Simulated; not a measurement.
# Pd2InDy, r2SCAN: a self-consistent calculation at fixed positions

Program: an electronic-structure code (development build), plane waves with its own PAW datasets. The cell matches entry 1524285 of the Crystallography Open Database, at 0.974 times its volume per atom.

## Input

Lengths are in Å, energies in eV and positions fractional. Keys for the starting density, mixing and convergence are left out.

```yaml
crystal:
  lattice:
    - [0.0, 3.32999835, 3.32999835]
    - [3.32999835, 0.0, 3.32999835]
    - [3.32999835, 3.32999835, 0.0]
  atoms:
    - { symbol: Pd, position: [0.25, 0.25, 0.25] }
    - { symbol: Pd, position: [0.75, 0.75, 0.75] }
    - { symbol: In, position: [0.0, 0.0, 0.0] }
    - { symbol: Dy, position: [0.5, 0.5, 0.5] }
kpoints:
  mp_grid: { grid: [5, 5, 5], shift: [0.0, 0.0, 0.0] }
magnetization:
  spin_polarized: true
scf:
  occupations: { method: fermi_dirac, width: 0.0506 }
hamiltonian:
  pseudopotentials: { kind: paw }
  xc: r2scan
basis:
  ecutwfc: 500
```

## Result

- Free energy: -30204.7526 eV per cell, -7551.1882 eV per atom (its zero depends on the PAW datasets)
- Energy extrapolated to zero smearing: -30204.7341 eV per cell
- Valence electrons: 69
- k-points at the start of the run: 63 (the crystal's symmetry wasn't imposed)
- Spin: collinear
- Total spin moment of the cell: about 5.0 μB

Electrons near each atom are the smooth valence density's integral over a sphere (radii in Å: Pd 1.40, In 1.40, Dy 1.40). The spheres may overlap, only waves up to 11 Å⁻¹ are summed, and the values aren't ionic charges. The spin moments are the program's own, from other spheres that don't overlap.

| Atom | Electrons | Spin moment, μB |
|---|---|---|
| Pd 1 | 17.40 | 0.00 |
| Pd 2 | 17.40 | 0.00 |
| In 3 | 11.59 | 0.01 |
| Dy 4 | 17.90 | 4.88 |

Long-wave Fourier components of the smooth valence density, as the integral over the cell of the density times exp(-iG·r), in electrons:

| h k l | d, Å | Re | Im |
|---|---|---|---|
| 0 1 0 | 3.845 | -5.50 | 0.00 |
| 1 0 0 | 3.845 | -5.50 | 0.00 |
| 0 0 1 | 3.845 | -5.50 | 0.00 |
| 1 1 1 | 3.845 | -5.50 | 0.00 |
| 0 1 1 | 3.330 | -3.56 | 0.00 |
| 1 0 1 | 3.330 | -3.54 | 0.00 |
| 1 1 0 | 3.330 | -3.54 | 0.00 |
| 0 1 -1 | 2.355 | 34.5 | 0.00 |
| 1 0 -1 | 2.355 | 34.5 | 0.00 |
| 1 -1 0 | 2.355 | 34.5 | 0.00 |
| 1 1 2 | 2.355 | 34.5 | 0.00 |
| 1 2 1 | 2.355 | 34.5 | 0.00 |
| 2 1 1 | 2.355 | 34.5 | 0.00 |
| 0 1 2 | 2.008 | -3.82 | 0.00 |

This state isn't known to be the ground state. An open f shell has many self-consistent states, and a run often ends in a higher one.
